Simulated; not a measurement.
# Pt4Ho2, r2SCAN: a self-consistent calculation at fixed positions

Program: an electronic-structure code (development build), plane waves with its own PAW datasets. The cell matches entry 1523545 of the Crystallography Open Database, at 1.008 times its volume per atom.

## Input

Lengths are in Å, energies in eV and positions fractional. Keys for the starting density, mixing and convergence are left out.

```yaml
crystal:
  lattice:
    - [0.0, 3.80623, 3.80623]
    - [3.80623, 0.0, 3.80623]
    - [3.80623, 3.80623, 0.0]
  atoms:
    - { symbol: Pt, position: [0.625, 0.625, 0.625] }
    - { symbol: Pt, position: [0.125, 0.625, 0.625] }
    - { symbol: Pt, position: [0.625, 0.625, 0.125] }
    - { symbol: Pt, position: [0.625, 0.125, 0.625] }
    - { symbol: Ho, position: [0.0, 0.0, 0.0] }
    - { symbol: Ho, position: [0.25, 0.25, 0.25] }
kpoints:
  mp_grid: { grid: [4, 4, 4], shift: [0.0, 0.0, 0.0] }
magnetization:
  spin_polarized: false
scf:
  occupations: { method: fermi_dirac, width: 0.0182 }
  lower_state_search: standard
hamiltonian:
  pseudopotentials: { kind: paw }
  xc: r2scan
basis:
  ecutwfc: 500
```

## Result

- Free energy: -72809.6157 eV per cell, -12134.9360 eV per atom (its zero depends on the PAW datasets)
- Energy extrapolated to zero smearing: -72809.5822 eV per cell
- Valence electrons: 114
- k-points at the start of the run: 36 (the crystal's symmetry wasn't imposed)
- Spin: not polarised

Electrons near each atom are the smooth valence density's integral over a sphere (radii in Å: Pt 1.40, Ho 1.40). The spheres may overlap, only waves up to 11 Å⁻¹ are summed, and the values aren't ionic charges.

| Atom | Electrons |
|---|---|
| Pt 1 | 17.20 |
| Pt 2 | 17.20 |
| Pt 3 | 17.20 |
| Pt 4 | 17.20 |
| Ho 5 | 18.94 |
| Ho 6 | 18.94 |

Long-wave Fourier components of the smooth valence density, as its integral over the cell times exp(-iG·r), in electrons:

| h k l | d, Å | Re | Im |
|---|---|---|---|
| 1 1 1 | 4.395 | -3.35 | -3.35 |
| 0 0 1 | 4.395 | -3.35 | 3.35 |
| 0 1 0 | 4.395 | -3.36 | 3.36 |
| 1 0 0 | 4.395 | -3.35 | 3.35 |
| 1 1 2 | 2.691 | 24.9 | 0.00 |
| 1 -1 0 | 2.691 | 24.9 | 0.00 |
| 0 1 -1 | 2.691 | 24.9 | 0.00 |
| 1 0 -1 | 2.691 | 24.9 | 0.00 |
| 1 2 1 | 2.691 | 24.9 | 0.00 |
| 2 1 1 | 2.691 | 24.9 | 0.00 |
| 0 2 1 | 2.295 | 22.2 | 22.2 |
| 1 2 2 | 2.295 | 22.2 | -22.2 |
| 2 0 1 | 2.295 | 22.2 | 22.2 |
| 2 1 2 | 2.295 | 22.2 | -22.2 |

This state isn't known to be the ground state.
